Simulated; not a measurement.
# La3In, a composed functional: a self-consistent calculation at fixed positions

Program: an electronic-structure code (development build), plane waves with its own PAW datasets. The cell is strained, with displaced atoms. It was generated, and needn't be a real material.

## Input

Lengths are in Å, energies in eV and positions fractional. Keys for the starting density, mixing and convergence are left out.

```yaml
crystal:
  lattice:
    - [4.945984, 0.002175, -0.004984]
    - [0.002175, 4.955588, -3.5e-05]
    - [-0.004984, -3.5e-05, 4.952962]
  atoms:
    - { symbol: La, position: [0.997293, 0.502765, 0.504059] }
    - { symbol: La, position: [0.490688, 0.995537, 0.508521] }
    - { symbol: La, position: [0.476157, 0.506057, 0.994204] }
    - { symbol: In, position: [0.999802, 0.002174, 0.003683] }
kpoints:
  mp_grid: { grid: [2, 2, 2], shift: [0, 0, 0] }
magnetization:
  spin_polarized: false
scf:
  occupations: { method: fermi_dirac, width: 0.1071 }
hamiltonian:
  pseudopotentials: { kind: paw }
  xc:
    exchange: pbe
    correlation: pbe
    exx: { coeff: 0.266, omega: 0.211 }
basis:
  ecutwfc: 420
```

## Result

The hybrid ran on the mesh above. Its free energy and density were then corrected to a 4×4×4 mesh, by adding the change that a PBE run showed between the two meshes.

- Free energy: -24367.6387 eV per cell, -6091.9097 eV per atom (its zero depends on the PAW datasets)
- Valence electrons: 46
- k-points at the start of the run: 8
- Spin: not polarised

Electrons near each atom are the smooth valence density's integral over a sphere (radii in Å: La 1.40, In 1.40). The spheres may overlap, only waves up to 11 Å⁻¹ are summed, and the values aren't ionic charges.

| Atom | Electrons |
|---|---|
| La 1 | 8.30 |
| La 2 | 8.30 |
| La 3 | 8.31 |
| In 4 | 11.54 |

Long-wave Fourier components of the smooth valence density, as its integral over the cell times exp(-iG·r), in electrons:

| h k l | d, Å | Re | Im |
|---|---|---|---|
| 0 1 0 | 4.956 | 3.21 | 0.47 |
| 0 0 1 | 4.953 | 3.22 | 0.60 |
| 1 0 0 | 4.946 | 3.31 | -1.39 |
| 1 0 -1 | 3.503 | 3.63 | -0.01 |
| 0 1 -1 | 3.503 | 3.66 | 0.09 |
| 0 1 1 | 3.503 | 3.62 | -0.39 |
| 1 1 0 | 3.502 | 3.62 | 0.02 |
| 1 -1 0 | 3.499 | 3.55 | 0.73 |
| 1 0 1 | 3.496 | 3.72 | -1.04 |
| 1 1 -1 | 2.861 | 17.9 | 0.93 |
| 1 -1 -1 | 2.860 | 17.9 | 1.32 |
| 1 1 1 | 2.858 | 17.9 | 0.29 |
| 1 -1 1 | 2.856 | 17.8 | 0.68 |
| 0 2 0 | 2.478 | 14.2 | -0.32 |

This state isn't known to be the ground state.
